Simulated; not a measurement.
# HNbTm6, a composed functional: a self-consistent calculation at fixed positions

Program: an electronic-structure code (development build), plane waves with its own PAW datasets. The cell is a known structure type with other elements put in, at an estimated volume. It was generated, and needn't be a real material.

## Input

Lengths are in Å, energies in eV and positions fractional. Keys for the starting density, mixing and convergence are left out.

```yaml
crystal:
  lattice:
    - [6.578781, 0.0, 0.0]
    - [-3.28939, 5.697395, 0.0]
    - [0.0, -3.79826, 5.863691]
  atoms:
    - { symbol: H, position: [0.5, 0.0, 0.5] }
    - { symbol: Nb, position: [0.0, 0.0, 0.0] }
    - { symbol: Tm, position: [0.3427, 0.4819, 0.2427] }
    - { symbol: Tm, position: [0.7608, 0.1035, 0.2427] }
    - { symbol: Tm, position: [0.1392, 0.9, 0.2427] }
    - { symbol: Tm, position: [0.6573, 0.5181, 0.7573] }
    - { symbol: Tm, position: [0.2392, 0.8965, 0.7573] }
    - { symbol: Tm, position: [0.8608, 0.1, 0.7573] }
kpoints:
  mp_grid: { grid: [4, 4, 3], shift: [0.0, 0.0, 0.5] }
magnetization:
  spin_polarized: false
scf:
  occupations: { method: fermi_dirac }
  lower_state_search: "off"
hamiltonian:
  pseudopotentials: { kind: paw }
  xc:
    exchange: { pbe: { weight: 1.0, kappa: 0.886, mu: 0.2672 } }
    correlation: pbesol
basis:
  ecutwfc: 420
```

## Result

- Free energy: -82538.5616 eV per cell, -10317.3202 eV per atom (its zero depends on the PAW datasets)
- Energy extrapolated to zero smearing: -82537.6655 eV per cell
- Valence electrons: 152
- k-points at the start of the run: 26
- Spin: not polarised

Electrons near each atom are the smooth valence density's integral over a sphere (radii in Å: H 0.66, Nb 1.40, Tm 1.40). The spheres may overlap, only waves up to 11 Å⁻¹ are summed, and the values aren't ionic charges.

| Atom | Electrons |
|---|---|
| H 1 | 0.61 |
| Nb 2 | 12.71 |
| Tm 3 | 21.11 |
| Tm 4 | 21.11 |
| Tm 5 | 21.11 |
| Tm 6 | 21.11 |
| Tm 7 | 21.11 |
| Tm 8 | 21.11 |

Long-wave Fourier components of the smooth valence density, as its integral over the cell times exp(-iG·r), in electrons:

| h k l | d, Å | Re | Im |
|---|---|---|---|
| 0 0 1 | 5.864 | 15.8 | 0.00 |
| 1 -1 0 | 5.420 | 16.2 | 0.00 |
| 0 1 -1 | 5.420 | 16.2 | 0.00 |
| 1 0 0 | 5.420 | 16.2 | 0.00 |
| 0 1 0 | 4.782 | 34.6 | 0.00 |
| 1 0 -1 | 4.782 | 34.6 | 0.00 |
| 1 -1 1 | 4.782 | 34.6 | 0.00 |
| 0 1 -2 | 3.481 | -11.4 | 0.00 |
| 1 -1 -1 | 3.481 | -11.4 | 0.00 |
| 1 0 1 | 3.481 | -11.4 | 0.00 |
| 1 -2 1 | 3.289 | -34.7 | 0.00 |
| 1 1 -1 | 3.289 | -34.7 | 0.00 |
| 2 -1 0 | 3.289 | -34.7 | 0.00 |
| 0 1 1 | 2.994 | 2.87 | 0.00 |

This state isn't known to be the ground state.
